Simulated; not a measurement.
# Co2O2CaP2, r2SCAN with spin-orbit coupling: a self-consistent calculation at fixed positions

Program: an electronic-structure code (development build), plane waves with its own PAW datasets. The cell is a known structure type with other elements put in, at an estimated volume. It was generated, and needn't be a real material.

## Input

Lengths are in Å, energies in eV and positions fractional. Keys for the starting density, mixing and convergence are left out.

```yaml
crystal:
  lattice:
    - [2.555908, 4.426961, 0.0]
    - [-2.555908, 4.426961, 0.0]
    - [0.0, 0.0, 7.56904]
  atoms:
    - { symbol: Co, position: [0.6667, 0.6666, 0.7], spin: 3, spin_axis: [0.0, 0.0, 1.0] }
    - { symbol: Co, position: [0.3333, 0.3334, 0.3], spin: -3, spin_axis: [0.0, 0.0, 1.0] }
    - { symbol: O, position: [0.6667, 0.6666, 0.45] }
    - { symbol: O, position: [0.3333, 0.3334, 0.55] }
    - { symbol: Ca, position: [0.0, 0.0, 0.0] }
    - { symbol: P, position: [0.6667, 0.6666, 0.25] }
    - { symbol: P, position: [0.3333, 0.3334, 0.75] }
kpoints:
  mp_grid: { grid: [4, 4, 3], shift: [0.0, 0.0, 0.0] }
magnetization:
  noncollinear: true
  spin_orbit: true
scf:
  occupations: { method: fermi_dirac }
hamiltonian:
  pseudopotentials: { kind: paw_fr }
  xc: r2scan
basis:
  ecutwfc: 500
```

## Result

- Free energy: -14732.1026 eV per cell, -2104.5861 eV per atom (its zero depends on the PAW datasets)
- Energy extrapolated to zero smearing: -14732.0585 eV per cell
- Valence electrons: 66
- k-points at the start of the run: 26
- Spin: spinor wavefunctions
- Total spin moment of the cell: about (0.0, 0.0, 0.0) μB

Electrons near each atom are the smooth valence density's integral over a sphere (radii in Å: Co 1.39, O 0.95, Ca 1.40, P 1.39). The spheres may overlap, only waves up to 11 Å⁻¹ are summed, and the values aren't ionic charges. The spin moments are the program's own, under a smooth weight round each atom that overlaps its neighbours', so an atom can show some of a neighbour's spin and they needn't add up to the total.

| Atom | Electrons | Spin moment (x, y, z), μB |
|---|---|---|
| Co 1 | 16.01 | 0.00, 0.00, 2.36 |
| Co 2 | 16.01 | 0.00, 0.00, -2.36 |
| O 3 | 5.93 | 0.00, 0.00, 0.21 |
| O 4 | 5.93 | 0.00, 0.00, -0.21 |
| Ca 5 | 8.20 | 0.00, 0.00, 0.00 |
| P 6 | 5.60 | 0.00, 0.00, 0.00 |
| P 7 | 5.60 | 0.00, 0.00, 0.00 |

Long-wave Fourier components of the smooth valence density, as its integral over the cell times exp(-iG·r), in electrons:

| h k l | d, Å | Re | Im |
|---|---|---|---|
| 0 0 1 | 7.569 | -12.1 | 0.00 |
| 0 1 0 | 4.427 | -15.8 | 0.00 |
| 1 0 0 | 4.427 | -15.7 | 0.00 |
| 1 1 0 | 4.427 | -15.7 | 0.00 |
| 0 1 -1 | 3.821 | 31.1 | 0.00 |
| 1 0 1 | 3.821 | -0.02 | 0.00 |
| 1 0 -1 | 3.821 | 31.1 | 0.00 |
| 1 1 1 | 3.821 | 31.1 | 0.00 |
| 1 1 -1 | 3.821 | -0.02 | 0.00 |
| 0 0 2 | 3.784 | -12.9 | 0.00 |
| 0 1 2 | 2.877 | 21.4 | 0.00 |
| 0 1 -2 | 2.877 | 5.21 | 0.00 |
| 1 0 2 | 2.877 | 21.4 | 0.00 |
| 1 0 -2 | 2.877 | 5.19 | 0.00 |

A later search on this cell and these settings reached a lower state, so the state above isn't the ground state.
